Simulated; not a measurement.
# Ba2Cd2Ge2Se8, a composed functional: a self-consistent calculation at fixed positions

Program: an electronic-structure code (development build), plane waves with its own PAW datasets. The cell is a known structure type with other elements put in, at an estimated volume. It was generated, and needn't be a real material.

## Input

Lengths are in Å, energies in eV and positions fractional. Keys for the starting density, mixing and convergence are left out.

```yaml
crystal:
  lattice:
    - [-11.08764, 0.0, 0.0]
    - [0.0, -5.434471, 3.29265]
    - [0.0, 5.434471, 3.29265]
  atoms:
    - { symbol: Ba, position: [0.0, 0.99968, 0.99968] }
    - { symbol: Ba, position: [0.5, 0.99968, 0.99968] }
    - { symbol: Cd, position: [0.75, 0.60214, 0.26426] }
    - { symbol: Cd, position: [0.25, 0.26426, 0.60214] }
    - { symbol: Ge, position: [0.75, 0.26324, 0.69656] }
    - { symbol: Ge, position: [0.25, 0.69656, 0.26324] }
    - { symbol: Se, position: [0.41699, 0.92513, 0.46627] }
    - { symbol: Se, position: [0.58301, 0.46627, 0.92513] }
    - { symbol: Se, position: [0.08301, 0.92513, 0.46627] }
    - { symbol: Se, position: [0.91699, 0.46627, 0.92513] }
    - { symbol: Se, position: [0.75, 0.89248, 0.69392] }
    - { symbol: Se, position: [0.25, 0.69392, 0.89248] }
    - { symbol: Se, position: [0.75, 0.18434, 0.30746] }
    - { symbol: Se, position: [0.25, 0.30746, 0.18434] }
kpoints:
  mp_grid: { grid: [2, 3, 3], shift: [0.5, 0.5, 0.5] }
magnetization:
  spin_polarized: false
scf:
  occupations: { method: fermi_dirac }
  lower_state_search: "off"
hamiltonian:
  pseudopotentials: { kind: paw }
  xc: { exchange: { pbe: 0.24, b88: 0.76 }, correlation: pbesol }
basis:
  ecutwfc: 420
```

## Result

- Free energy: -81014.6132 eV per cell, -5786.7581 eV per atom (its zero depends on the PAW datasets)
- Energy extrapolated to zero smearing: -81014.6132 eV per cell
- Valence electrons: 216
- k-points at the start of the run: 4
- Spin: not polarised

Electrons near each atom are the smooth valence density's integral over a sphere (radii in Å: Ba 1.40, Cd 1.40, Ge 1.40, Se 1.40). The spheres may overlap, only waves up to 11 Å⁻¹ are summed, and the values aren't ionic charges.

| Atom | Electrons |
|---|---|
| Ba 1 | 7.37 |
| Ba 2 | 7.37 |
| Cd 3 | 18.79 |
| Cd 4 | 18.79 |
| Ge 5 | 13.28 |
| Ge 6 | 13.28 |
| Se 7 | 15.11 |
| Se 8 | 15.11 |
| Se 9 | 15.11 |
| Se 10 | 15.11 |
| Se 11 | 15.18 |
| Se 12 | 15.18 |
| Se 13 | 15.13 |
| Se 14 | 15.13 |

Long-wave Fourier components of the smooth valence density, as its integral over the cell times exp(-iG·r), in electrons:

| h k l | d, Å | Re | Im |
|---|---|---|---|
| 0 1 0 | 5.632 | -2.24 | -4.74 |
| 0 0 1 | 5.632 | -2.24 | -4.74 |
| 2 0 0 | 5.544 | -73.5 | 0.00 |
| 0 1 -1 | 5.434 | -52.1 | 0.00 |
| 1 0 1 | 5.021 | -9.01 | 8.96 |
| 1 0 -1 | 5.021 | 9.01 | 8.96 |
| 1 1 0 | 5.021 | 9.01 | -8.96 |
| 1 -1 0 | 5.021 | -9.01 | -8.96 |
| 1 1 -1 | 4.880 | 18.9 | 0.00 |
| 1 -1 1 | 4.880 | -18.9 | 0.00 |
| 2 1 0 | 3.951 | 21.4 | 13.6 |
| 2 -1 0 | 3.951 | 21.4 | -13.6 |
| 2 0 1 | 3.951 | 21.4 | 13.6 |
| 2 0 -1 | 3.951 | 21.4 | -13.6 |

This state isn't known to be the ground state.
